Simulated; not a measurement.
# GdO2Rb, PBE: a self-consistent calculation at fixed positions

Program: an electronic-structure code (development build), plane waves with its own PAW datasets. The cell matches entry 1534332 of the Crystallography Open Database, at 0.995 times its volume per atom.

## Input

Lengths are in Å, energies in eV and positions fractional. Keys for the starting density, mixing and convergence are left out.

```yaml
crystal:
  lattice:
    - [3.542221, 0.0, 0.0]
    - [-1.771111, 3.067655, 0.0]
    - [-1.771111, 1.022552, 6.516039]
  atoms:
    - { symbol: Gd, position: [0.5, 0.5, 0.5] }
    - { symbol: O, position: [0.22, 0.78, 0.66] }
    - { symbol: O, position: [0.78, 0.22, 0.34] }
    - { symbol: Rb, position: [0.0, 0.0, 0.0] }
kpoints:
  mp_grid: { grid: [6, 6, 3], shift: [0.0, 0.0, 0.0] }
magnetization:
  spin_polarized: false
scf:
  occupations: { method: methfessel_paxton, width: 0.0656 }
  lower_state_search: "off"
hamiltonian:
  pseudopotentials: { kind: paw }
  xc: pbe
basis:
  ecutwfc: 420
```

## Result

- Free energy: -13731.9559 eV per cell, -3432.9890 eV per atom (its zero depends on the PAW datasets)
- Energy extrapolated to zero smearing: -13731.9577 eV per cell
- Valence electrons: 39
- k-points at the start of the run: 34
- Spin: not polarised

Electrons near each atom are the smooth valence density's integral over a sphere (radii in Å: Gd 1.40, O 0.95, Rb 1.40). The spheres may overlap, only waves up to 11 Å⁻¹ are summed, and the values aren't ionic charges.

| Atom | Electrons |
|---|---|
| Gd 1 | 16.06 |
| O 2 | 5.65 |
| O 3 | 5.65 |
| Rb 4 | 7.51 |

Long-wave Fourier components of the smooth valence density, as its integral over the cell times exp(-iG·r), in electrons:

| h k l | d, Å | Re | Im |
|---|---|---|---|
| 0 0 1 | 6.516 | -14.6 | 0.00 |
| 0 0 2 | 3.258 | 11.7 | 0.00 |
| 0 1 0 | 3.031 | -4.64 | 0.00 |
| 1 0 0 | 3.031 | -4.64 | 0.00 |
| 1 -1 -1 | 3.031 | -4.64 | 0.00 |
| 0 1 1 | 2.927 | 5.97 | 0.00 |
| 1 0 -1 | 2.927 | 5.97 | 0.00 |
| 1 -1 0 | 2.927 | 5.97 | 0.00 |
| 1 -1 -2 | 2.598 | 18.6 | 0.00 |
| 0 1 -1 | 2.598 | 18.6 | 0.00 |
| 1 0 1 | 2.598 | 18.6 | 0.00 |
| 1 0 -2 | 2.413 | 0.52 | 0.00 |
| 1 -1 1 | 2.413 | 0.52 | 0.00 |
| 0 1 2 | 2.413 | 0.52 | 0.00 |

This state isn't known to be the ground state.
